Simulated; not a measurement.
# Cu8FO15Rb8, a composed functional: a self-consistent calculation at fixed positions

Program: an electronic-structure code (development build), plane waves with its own PAW datasets. The cell is a crystal's, with a point defect. It was generated, and needn't be a real material.

## Input

Lengths are in Å, energies in eV and positions fractional. Keys for the starting density, mixing and convergence are left out.

```yaml
crystal:
  lattice:
    - [9.961387, 0.065833, 0.42439]
    - [2.20791, -6.105864, -5.775502]
    - [-2.69001, 5.857025, -5.712279]
  atoms:
    - { symbol: Cu, position: [0.995647, 0.376364, 0.372898] }
    - { symbol: Cu, position: [0.003329, 0.869712, 0.875006] }
    - { symbol: Cu, position: [0.503867, 0.374512, 0.375111] }
    - { symbol: Cu, position: [0.501704, 0.87201, 0.872634] }
    - { symbol: Cu, position: [0.001816, 0.125378, 0.130773] }
    - { symbol: Cu, position: [0.998351, 0.624649, 0.619311] }
    - { symbol: Cu, position: [0.498096, 0.130682, 0.127557] }
    - { symbol: Cu, position: [0.503627, 0.628157, 0.627687] }
    - { symbol: F, position: [0.048844, 0.896543, 0.104516] }
    - { symbol: O, position: [0.055212, 0.395506, 0.607254] }
    - { symbol: O, position: [0.549494, 0.891882, 0.103145] }
    - { symbol: O, position: [0.550311, 0.394653, 0.602451] }
    - { symbol: O, position: [0.448627, 0.355206, 0.143883] }
    - { symbol: O, position: [0.446151, 0.848369, 0.641436] }
    - { symbol: O, position: [0.949553, 0.351069, 0.145518] }
    - { symbol: O, position: [0.950404, 0.848731, 0.643898] }
    - { symbol: O, position: [0.453538, 0.603053, 0.400816] }
    - { symbol: O, position: [0.446899, 0.110192, 0.898061] }
    - { symbol: O, position: [0.949371, 0.602089, 0.390927] }
    - { symbol: O, position: [0.949968, 0.105745, 0.895463] }
    - { symbol: O, position: [0.048416, 0.146887, 0.351202] }
    - { symbol: O, position: [0.051217, 0.641154, 0.846428] }
    - { symbol: O, position: [0.556426, 0.144182, 0.353302] }
    - { symbol: O, position: [0.552077, 0.645888, 0.854825] }
    - { symbol: Rb, position: [0.151716, 0.565106, 0.178287] }
    - { symbol: Rb, position: [0.150949, 0.063458, 0.681745] }
    - { symbol: Rb, position: [0.658701, 0.566093, 0.184086] }
    - { symbol: Rb, position: [0.655697, 0.068153, 0.681127] }
    - { symbol: Rb, position: [0.344821, 0.93333, 0.321694] }
    - { symbol: Rb, position: [0.343208, 0.438686, 0.816484] }
    - { symbol: Rb, position: [0.843685, 0.932048, 0.314786] }
    - { symbol: Rb, position: [0.850089, 0.435646, 0.819498] }
kpoints:
  mp_grid: { grid: [2, 2, 3], shift: [0.5, 0.5, 0.0] }
magnetization:
  spin_polarized: false
scf:
  occupations: { method: fermi_dirac, width: 0.0436 }
  lower_state_search: "off"
hamiltonian:
  pseudopotentials: { kind: paw }
  xc: { exchange: pbe, correlation: lda }
basis:
  ecutwfc: 420
```

## Result

- Free energy: -89176.2420 eV per cell, -2786.7576 eV per atom (its zero depends on the PAW datasets)
- Energy extrapolated to zero smearing: -89176.2071 eV per cell
- Valence electrons: 321
- k-points at the start of the run: 6
- Spin: not polarised

Electrons near each atom are the smooth valence density's integral over a sphere (radii in Å: Cu 1.40, F 0.96, O 0.95, Rb 1.40). The spheres may overlap, only waves up to 11 Å⁻¹ are summed, and the values aren't ionic charges.

| Atom | Electrons |
|---|---|
| Cu 1 | 19.28 |
| Cu 2 | 19.13 |
| Cu 3 | 19.26 |
| Cu 4 | 19.17 |
| Cu 5 | 19.36 |
| Cu 6 | 19.39 |
| Cu 7 | 19.31 |
| Cu 8 | 19.42 |
| F 9 | 6.74 |
| O 10 | 5.57 |
| O 11 | 5.56 |
| O 12 | 5.57 |
| O 13 | 5.59 |
| O 14 | 5.60 |
| O 15 | 5.59 |
| O 16 | 5.58 |
| O 17 | 5.58 |
| O 18 | 5.56 |
| O 19 | 5.60 |
| O 20 | 5.57 |
| O 21 | 5.62 |
| O 22 | 5.60 |
| O 23 | 5.60 |
| O 24 | 5.60 |
| Rb 25 | 7.47 |
| Rb 26 | 7.47 |
| Rb 27 | 7.47 |
| Rb 28 | 7.47 |
| Rb 29 | 7.46 |
| Rb 30 | 7.47 |
| Rb 31 | 7.47 |
| Rb 32 | 7.48 |

Long-wave Fourier components of the smooth valence density, as its integral over the cell times exp(-iG·r), in electrons:

| h k l | d, Å | Re | Im |
|---|---|---|---|
| 1 0 0 | 9.213 | 1.72 | 0.86 |
| 0 1 0 | 8.466 | -1.15 | 1.18 |
| 0 0 1 | 8.104 | -0.32 | -1.32 |
| 1 0 -1 | 7.365 | -0.33 | -0.09 |
| 1 1 0 | 6.942 | 0.72 | -0.81 |
| 1 1 -1 | 6.194 | 0.35 | 1.65 |
| 0 1 -1 | 5.993 | 121 | 0.94 |
| 0 1 1 | 5.724 | -2.92 | -1.40 |
| 1 -1 0 | 5.706 | 0.28 | -1.98 |
| 1 0 1 | 5.301 | 1.81 | -3.12 |
| 1 -1 -1 | 5.083 | 3.47 | 0.22 |
| 2 0 -1 | 4.703 | -0.96 | 0.73 |
| 1 1 1 | 4.668 | 0.64 | 0.12 |
| 2 0 0 | 4.606 | 185 | -2.26 |

This state isn't known to be the ground state.
